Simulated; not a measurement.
# PbCu6O8, PBE: a self-consistent calculation at fixed positions

Program: an electronic-structure code (development build), plane waves with its own PAW datasets. The cell is strained, with displaced atoms. It was generated, and needn't be a real material.

## Input

Lengths are in Å, energies in eV and positions fractional. Keys for the starting density, mixing and convergence are left out.

```yaml
crystal:
  lattice:
    - [0.065391, 4.783641, 4.53125]
    - [4.656093, 0.078178, 4.518463]
    - [4.713428, 4.828189, 0.020843]
  atoms:
    - { symbol: Pb, position: [0.012006, 0.980295, 0.990491] }
    - { symbol: Cu, position: [0.502266, 0.990726, 0.025536] }
    - { symbol: Cu, position: [0.504784, 0.971879, 0.491519] }
    - { symbol: Cu, position: [0.028122, 0.487808, 0.492422] }
    - { symbol: Cu, position: [0.983751, 0.500025, 0.003124] }
    - { symbol: Cu, position: [0.508932, 0.520043, 0.014077] }
    - { symbol: Cu, position: [0.001062, 0.00322, 0.491811] }
    - { symbol: O, position: [0.144732, 0.139701, 0.128569] }
    - { symbol: O, position: [0.454622, 0.855646, 0.853437] }
    - { symbol: O, position: [0.175998, 0.161633, 0.520365] }
    - { symbol: O, position: [0.868095, 0.446297, 0.860878] }
    - { symbol: O, position: [0.56205, 0.156937, 0.119487] }
    - { symbol: O, position: [0.868586, 0.87843, 0.833206] }
    - { symbol: O, position: [0.158499, 0.548955, 0.145772] }
    - { symbol: O, position: [0.813418, 0.86664, 0.422322] }
kpoints:
  mp_grid: { grid: [4, 4, 4], shift: [0.5, 0.0, 0.5] }
magnetization:
  spin_polarized: false
scf:
  occupations: { method: fermi_dirac, width: 0.0882 }
  lower_state_search: "off"
hamiltonian:
  pseudopotentials: { kind: paw }
  xc: pbe
basis:
  ecutwfc: 420
```

## Result

- Free energy: -56184.5124 eV per cell, -3745.6342 eV per atom (its zero depends on the PAW datasets)
- Energy extrapolated to zero smearing: -56184.4311 eV per cell
- Valence electrons: 176
- k-points at the start of the run: 32
- Spin: not polarised

Electrons near each atom are the smooth valence density's integral over a sphere (radii in Å: Pb 1.40, Cu 1.40, O 0.95). The spheres may overlap, only waves up to 11 Å⁻¹ are summed, and the values aren't ionic charges.

| Atom | Electrons |
|---|---|
| Pb 1 | 12.01 |
| Cu 2 | 19.37 |
| Cu 3 | 19.70 |
| Cu 4 | 19.14 |
| Cu 5 | 19.30 |
| Cu 6 | 19.33 |
| Cu 7 | 18.95 |
| O 8 | 5.64 |
| O 9 | 5.65 |
| O 10 | 5.70 |
| O 11 | 5.69 |
| O 12 | 5.67 |
| O 13 | 5.67 |
| O 14 | 5.64 |
| O 15 | 5.73 |

Long-wave Fourier components of the smooth valence density, as the integral over the cell of the density times exp(-iG·r), in electrons:

| h k l | d, Å | Re | Im |
|---|---|---|---|
| 1 1 1 | 5.420 | 20.2 | -0.52 |
| 0 0 1 | 5.388 | 21.4 | -7.16 |
| 1 0 0 | 5.323 | 18.8 | -0.65 |
| 0 1 0 | 5.304 | 21.0 | 4.41 |
| 1 0 1 | 4.766 | -33.0 | 7.98 |
| 0 1 1 | 4.651 | -34.0 | 1.24 |
| 1 1 0 | 4.514 | -35.7 | -5.21 |
| 1 1 2 | 3.373 | -20.1 | -7.41 |
| 2 1 1 | 3.289 | -19.4 | -5.46 |
| 1 -1 0 | 3.286 | -18.1 | 8.18 |
| 0 1 -1 | 3.266 | -18.9 | 2.62 |
| 1 2 1 | 3.242 | -19.5 | 15.5 |
| 1 0 -1 | 3.237 | -17.4 | 0.95 |
| 2 1 2 | 2.880 | -3.75 | 2.74 |

This state isn't known to be the ground state.
